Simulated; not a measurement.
# F6AuO2, PBE: a self-consistent calculation at fixed positions

Program: an electronic-structure code (development build), plane waves with its own PAW datasets. The cell is a slab in vacuum. It was generated, and needn't be a real material.

## Input

Lengths are in Å, energies in eV and positions fractional. Keys for the starting density, mixing and convergence are left out.

```yaml
crystal:
  lattice:
    - [5.047557, 0.0, 0.0]
    - [-0.981755, -4.889232, 0.0]
    - [0.0, 0.0, 16.610055]
  atoms:
    - { symbol: F, position: [0.653088, 0.59301, 0.234773] }
    - { symbol: F, position: [0.282399, 0.089651, 0.187711] }
    - { symbol: F, position: [0.201541, 0.942936, 0.004548] }
    - { symbol: F, position: [0.781701, 0.945261, 0.12725] }
    - { symbol: Au, position: [0.978274, 0.857215, 0.216115] }
    - { symbol: O, position: [0.537429, 0.380561, 0.081103] }
    - { symbol: O, position: [0.435132, 0.525917, 0.051404] }
    - { symbol: F, position: [0.872944, 0.100564, 0.279679] }
    - { symbol: F, position: [0.055339, 0.56691, 0.149798] }
kpoints:
  mp_grid: { grid: [4, 4, 1], shift: [0.5, 0.5, 0.0] }
magnetization:
  spin_polarized: false
scf:
  occupations: { method: cold, width: 0.0484 }
  lower_state_search: "off"
hamiltonian:
  pseudopotentials: { kind: paw }
  xc: pbe
basis:
  ecutwfc: 420
```

## Result

- Free energy: -19114.4660 eV per cell, -2123.8296 eV per atom (its zero depends on the PAW datasets)
- Energy extrapolated to zero smearing: -19114.4710 eV per cell
- Valence electrons: 73
- k-points at the start of the run: 8
- Spin: not polarised

Electrons near each atom are the smooth valence density's integral over a sphere (radii in Å: F 0.96, Au 1.40, O 0.95). The spheres may overlap, only waves up to 11 Å⁻¹ are summed, and the values aren't ionic charges.

| Atom | Electrons |
|---|---|
| F 1 | 6.66 |
| F 2 | 6.74 |
| F 3 | 6.42 |
| F 4 | 6.62 |
| Au 5 | 19.02 |
| O 6 | 6.19 |
| O 7 | 6.19 |
| F 8 | 6.77 |
| F 9 | 6.66 |

Long-wave Fourier components of the smooth valence density, as its integral over the cell times exp(-iG·r), in electrons:

| h k l | d, Å | Re | Im |
|---|---|---|---|
| 0 0 1 | 16.610 | 32.6 | -53.8 |
| 0 0 2 | 8.305 | -21.7 | -32.6 |
| 0 0 3 | 5.537 | -15.2 | 10.5 |
| 1 0 0 | 4.949 | 14.2 | 2.74 |
| 0 1 0 | 4.889 | 12.2 | 12.5 |
| 1 0 1 | 4.743 | 7.72 | -22.2 |
| 1 0 -1 | 4.743 | -9.18 | 9.59 |
| 0 1 1 | 4.690 | 11.7 | -4.80 |
| 0 1 -1 | 4.690 | -8.75 | 15.4 |
| 1 0 2 | 4.251 | -19.0 | -16.1 |
| 1 0 -2 | 4.251 | -17.6 | -10.1 |
| 0 1 2 | 4.213 | -2.91 | -6.75 |
| 0 1 -2 | 4.213 | -16.0 | -7.93 |
| 0 0 4 | 4.152 | 13.7 | 9.30 |

This state isn't known to be the ground state.
